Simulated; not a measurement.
# Zn2B2N4H8, PBEsol: a self-consistent calculation at fixed positions

Program: an electronic-structure code (development build), plane waves with its own PAW datasets. The cell is a known structure type with other elements put in, at an estimated volume. It was generated, and needn't be a real material.

## Input

Lengths are in Å, energies in eV and positions fractional. Keys for the starting density, mixing and convergence are left out.

```yaml
crystal:
  lattice:
    - [3.817175, 0.0, 0.0]
    - [0.0, 6.243254, 0.0]
    - [-1.024667, 0.0, 6.52254]
  atoms:
    - { symbol: Zn, position: [0.7668, 0.9555, 0.5505] }
    - { symbol: Zn, position: [0.2332, 0.4555, 0.4495] }
    - { symbol: B, position: [0.78305, 0.3284, 0.62736] }
    - { symbol: B, position: [0.21695, 0.8284, 0.37264] }
    - { symbol: "N", position: [0.831, 0.836, 0.8168] }
    - { symbol: "N", position: [0.169, 0.336, 0.1832] }
    - { symbol: H, position: [0.812, 0.689093, 0.805491] }
    - { symbol: H, position: [0.188, 0.189093, 0.194509] }
    - { symbol: H, position: [0.057964, 0.866337, 0.880531] }
    - { symbol: H, position: [0.942036, 0.366337, 0.119469] }
    - { symbol: "N", position: [0.606, 0.904, 0.9323] }
    - { symbol: "N", position: [0.394, 0.404, 0.0677] }
    - { symbol: H, position: [0.602, 0.0404, 0.9186] }
    - { symbol: H, position: [0.398, 0.5404, 0.0814] }
    - { symbol: H, position: [0.7532, 0.8815, 0.0581] }
    - { symbol: H, position: [0.2468, 0.3815, 0.9419] }
kpoints:
  mp_grid: { grid: [5, 3, 3], shift: [0.0, 0.0, 0.5] }
magnetization:
  spin_polarized: false
scf:
  occupations: { method: cold, width: 0.0167 }
  lower_state_search: "off"
hamiltonian:
  pseudopotentials: { kind: paw }
  xc: pbesol
basis:
  ecutwfc: 420
```

## Result

- Free energy: -8494.3588 eV per cell, -530.8974 eV per atom (its zero depends on the PAW datasets)
- Energy extrapolated to zero smearing: -8494.3587 eV per cell
- Valence electrons: 58
- k-points at the start of the run: 16
- Spin: not polarised

Electrons near each atom are the smooth valence density's integral over a sphere (radii in Å: Zn 1.40, B 1.15, N 1.02, H 0.66). The spheres may overlap, only waves up to 11 Å⁻¹ are summed, and the values aren't ionic charges.

| Atom | Electrons |
|---|---|
| Zn 1 | 11.53 |
| Zn 2 | 11.53 |
| B 3 | 2.20 |
| B 4 | 2.20 |
| N 5 | 6.08 |
| N 6 | 6.08 |
| H 7 | 1.17 |
| H 8 | 1.17 |
| H 9 | 1.18 |
| H 10 | 1.18 |
| N 11 | 6.04 |
| N 12 | 6.04 |
| H 13 | 1.34 |
| H 14 | 1.34 |
| H 15 | 1.15 |
| H 16 | 1.15 |

Long-wave Fourier components of the smooth valence density, as its integral over the cell times exp(-iG·r), in electrons:

| h k l | d, Å | Re | Im |
|---|---|---|---|
| 0 0 1 | 6.522 | -7.42 | 0.00 |
| 0 1 1 | 4.510 | -9.04 | 11.9 |
| 0 1 -1 | 4.510 | 9.04 | -11.9 |
| 1 0 0 | 3.771 | 0.92 | 0.00 |
| 1 0 -1 | 3.509 | 10.1 | 0.00 |
| 0 0 2 | 3.261 | 14.8 | 0.00 |
| 1 1 0 | 3.228 | -11.5 | 23.1 |
| 1 -1 0 | 3.228 | 11.5 | 23.1 |
| 0 2 0 | 3.122 | 12.4 | 25.1 |
| 1 0 1 | 3.065 | -20.5 | 0.00 |
| 1 1 -1 | 3.059 | 0.36 | -9.13 |
| 1 -1 -1 | 3.059 | -0.36 | -9.13 |
| 0 1 2 | 2.891 | -7.23 | -0.71 |
| 0 1 -2 | 2.891 | 7.23 | 0.71 |

This state isn't known to be the ground state.
